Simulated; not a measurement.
# F6KMnCs2, BLYP: a self-consistent calculation at fixed positions

Program: an electronic-structure code (development build), plane waves with its own PAW datasets. The cell is a known structure type with other elements put in, at an estimated volume. It was generated, and needn't be a real material.

## Input

Lengths are in Å, energies in eV and positions fractional. Keys for the starting density, mixing and convergence are left out.

```yaml
crystal:
  lattice:
    - [0.0, 4.53578094, 4.53578094]
    - [4.53578094, 0.0, 4.53578094]
    - [4.53578094, 4.53578094, 0.0]
  atoms:
    - { symbol: F, position: [0.785, 0.215, 0.215] }
    - { symbol: F, position: [0.215, 0.785, 0.215] }
    - { symbol: F, position: [0.215, 0.785, 0.785] }
    - { symbol: F, position: [0.785, 0.215, 0.785] }
    - { symbol: F, position: [0.215, 0.215, 0.785] }
    - { symbol: F, position: [0.785, 0.785, 0.215] }
    - { symbol: K, position: [0.5, 0.5, 0.5] }
    - { symbol: Mn, position: [0.0, 0.0, 0.0] }
    - { symbol: Cs, position: [0.25, 0.25, 0.25] }
    - { symbol: Cs, position: [0.75, 0.75, 0.75] }
kpoints:
  mp_grid: { grid: [4, 4, 4], shift: [0.0, 0.0, 0.0] }
magnetization:
  spin_polarized: false
scf:
  occupations: { method: cold, width: 0.0278 }
  lower_state_search: "off"
hamiltonian:
  pseudopotentials: { kind: paw }
  xc: blyp
basis:
  ecutwfc: 420
```

## Result

- Free energy: -21702.9041 eV per cell, -2170.2904 eV per atom (its zero depends on the PAW datasets)
- Energy extrapolated to zero smearing: -21702.9012 eV per cell
- Valence electrons: 84
- k-points at the start of the run: 8
- Spin: not polarised

Electrons near each atom are the smooth valence density's integral over a sphere (radii in Å: F 0.96, K 1.40, Mn 1.40, Cs 1.40). The spheres may overlap, only waves up to 11 Å⁻¹ are summed, and the values aren't ionic charges.

| Atom | Electrons |
|---|---|
| F 1 | 6.69 |
| F 2 | 6.69 |
| F 3 | 6.69 |
| F 4 | 6.69 |
| F 5 | 6.69 |
| F 6 | 6.69 |
| K 7 | 7.89 |
| Mn 8 | 15.08 |
| Cs 9 | 6.69 |
| Cs 10 | 6.69 |

Long-wave Fourier components of the smooth valence density, as its integral over the cell times exp(-iG·r), in electrons:

| h k l | d, Å | Re | Im |
|---|---|---|---|
| 0 0 1 | 5.237 | 14.3 | 0.00 |
| 0 1 0 | 5.237 | 14.3 | 0.00 |
| 1 0 0 | 5.237 | 14.3 | 0.00 |
| 1 1 1 | 5.237 | 14.3 | 0.00 |
| 0 1 1 | 4.536 | 22.3 | 0.00 |
| 1 0 1 | 4.536 | 22.3 | 0.00 |
| 1 1 0 | 4.536 | 22.3 | 0.00 |
| 1 2 1 | 3.207 | 13.5 | 0.00 |
| 2 1 1 | 3.207 | 13.5 | 0.00 |
| 0 1 -1 | 3.207 | 13.5 | 0.00 |
| 1 0 -1 | 3.207 | 13.5 | 0.00 |
| 1 1 2 | 3.207 | 13.5 | 0.00 |
| 1 -1 0 | 3.207 | 13.5 | 0.00 |
| 0 1 2 | 2.735 | 3.16 | 0.00 |

This state isn't known to be the ground state.
